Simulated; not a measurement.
# LaRbO2, HSE06 with spin-orbit coupling: a self-consistent calculation at fixed positions

Program: an electronic-structure code (development build), plane waves with its own PAW datasets. The cell matches entry 1534328 of the Crystallography Open Database, at 1.014 times its volume per atom.

## Input

Lengths are in Å, energies in eV and positions fractional. Keys for the starting density, mixing and convergence are left out.

```yaml
crystal:
  lattice:
    - [3.756196, 0.0, 0.0]
    - [-1.878098, 3.252962, 0.0]
    - [0.0, -2.168638, 6.576779]
  atoms:
    - { symbol: La, position: [0.5, 0.0, 0.5] }
    - { symbol: Rb, position: [0.0, 0.0, 0.0] }
    - { symbol: O, position: [0.22, 0.44, 0.66] }
    - { symbol: O, position: [0.78, 0.56, 0.34] }
kpoints:
  mp_grid: { grid: [3, 4, 2], shift: [0, 0, 0] }
magnetization:
  noncollinear: true
  spin_orbit: true
scf:
  occupations: { method: methfessel_paxton, width: 0.1201 }
hamiltonian:
  pseudopotentials: { kind: paw_fr }
  xc: hse06
basis:
  ecutwfc: 420
```

## Result

The hybrid ran on the mesh above. Its free energy and density were then corrected to a 6×6×3 mesh, by adding the change that a PBE run showed between the two meshes.

- Free energy: -10661.7552 eV per cell, -2665.4388 eV per atom (its zero depends on the PAW datasets)
- Valence electrons: 32
- Spin: spinor wavefunctions, with every site's spin moment under 0.01 μB

Electrons near each atom are the smooth valence density's integral over a sphere (radii in Å: La 1.40, Rb 1.40, O 0.95). The spheres may overlap, only waves up to 11 Å⁻¹ are summed, and the values aren't ionic charges.

| Atom | Electrons |
|---|---|
| La 1 | 8.30 |
| Rb 2 | 7.48 |
| O 3 | 5.68 |
| O 4 | 5.68 |

Long-wave Fourier components of the smooth valence density, as its integral over the cell times exp(-iG·r), in electrons:

| h k l | d, Å | Re | Im |
|---|---|---|---|
| 0 0 1 | 6.577 | -7.59 | 0.00 |
| 0 0 2 | 3.288 | 5.08 | 0.00 |
| 0 1 -1 | 3.210 | 1.87 | 0.00 |
| 1 0 0 | 3.210 | 1.87 | 0.00 |
| 1 -1 0 | 3.210 | 1.87 | 0.00 |
| 0 1 0 | 3.089 | -0.22 | 0.00 |
| 1 0 -1 | 3.089 | -0.22 | 0.00 |
| 1 -1 1 | 3.089 | -0.22 | 0.00 |
| 0 1 -2 | 2.716 | 13.4 | 0.00 |
| 1 0 1 | 2.716 | 13.4 | 0.00 |
| 1 -1 -1 | 2.716 | 13.4 | 0.00 |
| 0 1 1 | 2.510 | 6.68 | 0.00 |
| 1 0 -2 | 2.510 | 6.68 | 0.00 |
| 1 -1 2 | 2.510 | 6.68 | 0.00 |

This state isn't known to be the ground state.
